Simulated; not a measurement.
# In3Pt5OF6Cr, PBE: a self-consistent calculation at fixed positions

Program: an electronic-structure code (development build), plane waves with its own PAW datasets. The cell is a stack of two films. It was generated, and needn't be a real material.

## Input

Lengths are in Å, energies in eV and positions fractional. Keys for the starting density, mixing and convergence are left out.

```yaml
crystal:
  lattice:
    - [6.209252, -0.024536, 0.001376]
    - [-0.016926, 4.286058, -0.03191]
    - [0.001893, -0.063657, 8.606895]
  atoms:
    - { symbol: In, position: [0.304391, 0.109711, 0.385686] }
    - { symbol: In, position: [0.760914, 0.117122, 0.078725] }
    - { symbol: Pt, position: [0.062408, 0.618666, 0.536366] }
    - { symbol: Pt, position: [0.524951, 0.607536, 0.230434] }
    - { symbol: Pt, position: [0.567232, 0.609556, 0.530245] }
    - { symbol: In, position: [0.027905, 0.627837, 0.226584] }
    - { symbol: Pt, position: [0.817496, 0.122924, 0.371211] }
    - { symbol: Pt, position: [0.230377, 0.128857, 0.091362] }
    - { symbol: O, position: [0.44599, 0.348688, 0.750823] }
    - { symbol: F, position: [0.945337, 0.681583, 0.935948] }
    - { symbol: F, position: [0.127833, 0.096209, 0.803408] }
    - { symbol: F, position: [0.761767, 0.095483, 0.804298] }
    - { symbol: F, position: [0.447985, 0.890128, 0.925687] }
    - { symbol: F, position: [0.134343, 0.612048, 0.697166] }
    - { symbol: F, position: [0.756046, 0.616048, 0.69208] }
    - { symbol: Cr, position: [0.950378, 0.840119, 0.748753] }
kpoints:
  mp_grid: { grid: [3, 4, 2], shift: [0.5, 0.0, 0.5] }
magnetization:
  spin_polarized: false
scf:
  occupations: { method: fermi_dirac }
  lower_state_search: "off"
hamiltonian:
  pseudopotentials: { kind: paw }
  xc: pbe
basis:
  ecutwfc: 420
```

## Result

- Free energy: -88181.0165 eV per cell, -5511.3135 eV per atom (its zero depends on the PAW datasets)
- Energy extrapolated to zero smearing: -88180.8415 eV per cell
- Valence electrons: 191
- k-points at the start of the run: 12
- Spin: not polarised

Electrons near each atom are the smooth valence density's integral over a sphere (radii in Å: In 1.40, Pt 1.40, O 0.95, F 0.96, Cr 1.40). The spheres may overlap, only waves up to 11 Å⁻¹ are summed, and the values aren't ionic charges.

| Atom | Electrons |
|---|---|
| In 1 | 11.53 |
| In 2 | 11.44 |
| Pt 3 | 19.30 |
| Pt 4 | 16.90 |
| Pt 5 | 17.15 |
| In 6 | 11.65 |
| Pt 7 | 16.93 |
| Pt 8 | 16.89 |
| O 9 | 5.28 |
| F 10 | 6.76 |
| F 11 | 6.83 |
| F 12 | 6.81 |
| F 13 | 6.60 |
| F 14 | 7.81 |
| F 15 | 7.04 |
| Cr 16 | 18.96 |

Long-wave Fourier components of the smooth valence density, as its integral over the cell times exp(-iG·r), in electrons:

| h k l | d, Å | Re | Im |
|---|---|---|---|
| 0 0 1 | 8.606 | -12.8 | -6.25 |
| 1 0 0 | 6.209 | 16.9 | 5.76 |
| 1 0 1 | 5.036 | -3.60 | 10.1 |
| 1 0 -1 | 5.035 | 4.21 | -21.7 |
| 0 0 2 | 4.303 | -13.4 | -5.19 |
| 0 1 0 | 4.286 | 1.91 | 17.2 |
| 0 1 -1 | 3.859 | 43.8 | -11.6 |
| 0 1 1 | 3.814 | 9.55 | -16.1 |
| 1 -1 0 | 3.540 | 14.1 | -9.64 |
| 1 0 2 | 3.537 | -14.7 | -5.90 |
| 1 0 -2 | 3.536 | 0.02 | -4.90 |
| 1 1 0 | 3.514 | 3.69 | 8.56 |
| 1 -1 1 | 3.288 | 13.9 | 1.82 |
| 1 1 -1 | 3.267 | 11.2 | 0.20 |

This state isn't known to be the ground state.
